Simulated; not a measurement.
# Cr2O2Br2, a composed functional: a self-consistent calculation at fixed positions

Program: an electronic-structure code (development build), plane waves with its own PAW datasets. The cell is strained, with displaced atoms. It was generated, and needn't be a real material.

## Input

Lengths are in Å, energies in eV and positions fractional. Keys for the starting density, mixing and convergence are left out.

```yaml
crystal:
  lattice:
    - [3.773561, -0.001002, 0.072165]
    - [-0.000839, 3.162238, 0.008457]
    - [0.156175, 0.021874, 8.718808]
  atoms:
    - { symbol: Cr, position: [0.260432, 0.247163, 0.107292], spin: 3.0 }
    - { symbol: Cr, position: [0.756278, 0.740541, 0.892354], spin: 3.0 }
    - { symbol: O, position: [0.247748, 0.764629, 0.967231] }
    - { symbol: O, position: [0.747516, 0.243969, 0.03319] }
    - { symbol: Br, position: [0.230534, 0.75348, 0.32385] }
    - { symbol: Br, position: [0.75972, 0.252766, 0.684494] }
kpoints:
  mp_grid: { grid: [5, 6, 2], shift: [0, 0, 0] }
magnetization:
  spin_polarized: true
scf:
  occupations: { method: fermi_dirac }
hamiltonian:
  pseudopotentials: { kind: paw }
  xc: { exchange: pbe, correlation: pbe, exx: { coeff: 0.068 } }
basis:
  ecutwfc: 420
```

## Result

- Free energy: -13460.4779 eV per cell, -2243.4130 eV per atom (its zero depends on the PAW datasets)
- Energy extrapolated to zero smearing: -13460.4776 eV per cell
- Valence electrons: 54
- k-points at the start of the run: 32
- Spin: collinear
- Total spin moment of the cell: about 6.0 μB

Electrons near each atom are the smooth valence density's integral over a sphere (radii in Å: Cr 1.40, O 0.95, Br 1.40). The spheres may overlap, only waves up to 11 Å⁻¹ are summed, and the values aren't ionic charges. The spin moments are the program's own, from other spheres that don't overlap.

| Atom | Electrons | Spin moment, μB |
|---|---|---|
| Cr 1 | 13.83 | 2.37 |
| Cr 2 | 13.86 | 2.42 |
| O 3 | 5.77 | 0.00 |
| O 4 | 5.78 | 0.00 |
| Br 5 | 6.18 | 0.00 |
| Br 6 | 6.22 | 0.01 |

Long-wave Fourier components of the smooth valence density, as its integral over the cell times exp(-iG·r), in electrons:

| h k l | d, Å | Re | Im |
|---|---|---|---|
| 0 0 1 | 8.714 | 26.5 | 0.14 |
| 0 0 2 | 4.357 | 8.51 | 0.32 |
| 1 0 0 | 3.772 | 0.42 | 0.04 |
| 1 0 1 | 3.509 | -17.7 | 0.67 |
| 1 0 -1 | 3.416 | 16.4 | -0.34 |
| 0 1 0 | 3.162 | 0.22 | -0.03 |
| 0 1 1 | 2.978 | -7.95 | -0.67 |
| 0 1 -1 | 2.968 | 8.47 | 0.33 |
| 1 0 2 | 2.905 | -10.6 | 0.85 |
| 0 0 3 | 2.905 | 4.33 | -0.47 |
| 1 0 -2 | 2.801 | 9.85 | -1.34 |
| 0 1 2 | 2.566 | -22.1 | -0.36 |
| 0 1 -2 | 2.553 | 22.8 | 0.59 |
| 1 -1 0 | 2.424 | 4.91 | -1.96 |

This state isn't known to be the ground state.
